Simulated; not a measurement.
# TmPb3Rb3I3, a composed functional: a self-consistent calculation at fixed positions

Program: an electronic-structure code (development build), plane waves with its own PAW datasets. The cell is a stack of two films. It was generated, and needn't be a real material.

## Input

Lengths are in Å, energies in eV and positions fractional. Keys for the starting density, mixing and convergence are left out.

```yaml
crystal:
  lattice:
    - [4.998727, -0.016514, -0.036462]
    - [-0.016514, 4.905851, 0.079396]
    - [-0.125724, 0.273763, 17.068399]
  atoms:
    - { symbol: Tm, position: [0.480275, 0.233442, 0.048142], spin: 2.0 }
    - { symbol: Pb, position: [0.497903, 0.705328, 0.199676] }
    - { symbol: Pb, position: [0.97839, 0.164776, 0.199157] }
    - { symbol: Pb, position: [0.959737, 0.645801, 0.055333] }
    - { symbol: Rb, position: [0.558567, 0.429017, 0.406799] }
    - { symbol: Rb, position: [0.096566, 0.901395, 0.607134] }
    - { symbol: Rb, position: [0.571598, 0.390106, 0.851699] }
    - { symbol: I, position: [0.084387, 0.895414, 0.392175] }
    - { symbol: I, position: [0.579234, 0.44266, 0.639503] }
    - { symbol: I, position: [0.065521, 0.920509, 0.870987] }
kpoints:
  mp_grid: { grid: [4, 4, 1], shift: [0.0, 0.0, 0.0] }
magnetization:
  spin_polarized: true
scf:
  occupations: { method: methfessel_paxton, width: 0.0207 }
hamiltonian:
  pseudopotentials: { kind: paw }
  xc:
    exchange: { pbe: { weight: 1.0, kappa: 0.76, mu: 0.2414 } }
    correlation: { pbe: { weight: 1.0, beta: 0.0363 } }
basis:
  ecutwfc: 420
```

## Result

- Free energy: -81382.9120 eV per cell, -8138.2912 eV per atom (its zero depends on the PAW datasets)
- Energy extrapolated to zero smearing: -81382.9121 eV per cell
- Valence electrons: 143
- k-points at the start of the run: 10
- Spin: collinear
- Total spin moment of the cell: about 1.1 μB

Electrons near each atom are the smooth valence density's integral over a sphere (radii in Å: Tm 1.40, Pb 1.40, Rb 1.40, I 1.40). The spheres may overlap, only waves up to 11 Å⁻¹ are summed, and the values aren't ionic charges. The spin moments are the program's own, from other spheres that don't overlap.

| Atom | Electrons | Spin moment, μB |
|---|---|---|
| Tm 1 | 20.82 | 1.14 |
| Pb 2 | 11.98 | 0.00 |
| Pb 3 | 11.97 | 0.00 |
| Pb 4 | 12.07 | -0.01 |
| Rb 5 | 7.47 | 0.00 |
| Rb 6 | 7.46 | 0.00 |
| Rb 7 | 7.47 | 0.00 |
| I 8 | 15.15 | 0.00 |
| I 9 | 15.15 | 0.00 |
| I 10 | 15.14 | 0.00 |

Long-wave Fourier components of the smooth valence density, as its integral over the cell times exp(-iG·r), in electrons:

| h k l | d, Å | Re | Im |
|---|---|---|---|
| 0 0 1 | 17.060 | 22.0 | -15.4 |
| 0 0 2 | 8.530 | 9.23 | -12.9 |
| 0 0 3 | 5.687 | 5.33 | -7.33 |
| 1 0 0 | 4.998 | -2.84 | -2.84 |
| 0 1 0 | 4.904 | 2.54 | -2.49 |
| 1 0 -1 | 4.816 | -1.17 | 3.99 |
| 1 0 1 | 4.778 | -6.47 | -2.59 |
| 0 1 1 | 4.754 | 4.20 | -18.0 |
| 0 1 -1 | 4.673 | 0.61 | -5.66 |
| 1 0 -2 | 4.340 | -14.2 | -27.5 |
| 0 1 2 | 4.312 | -15.0 | 14.3 |
| 1 0 2 | 4.285 | 8.03 | 19.7 |
| 0 0 4 | 4.265 | -36.9 | -1.04 |
| 0 1 -2 | 4.194 | 13.2 | -27.5 |

This state isn't known to be the ground state. An open f shell has many self-consistent states, and a run often ends in a higher one.
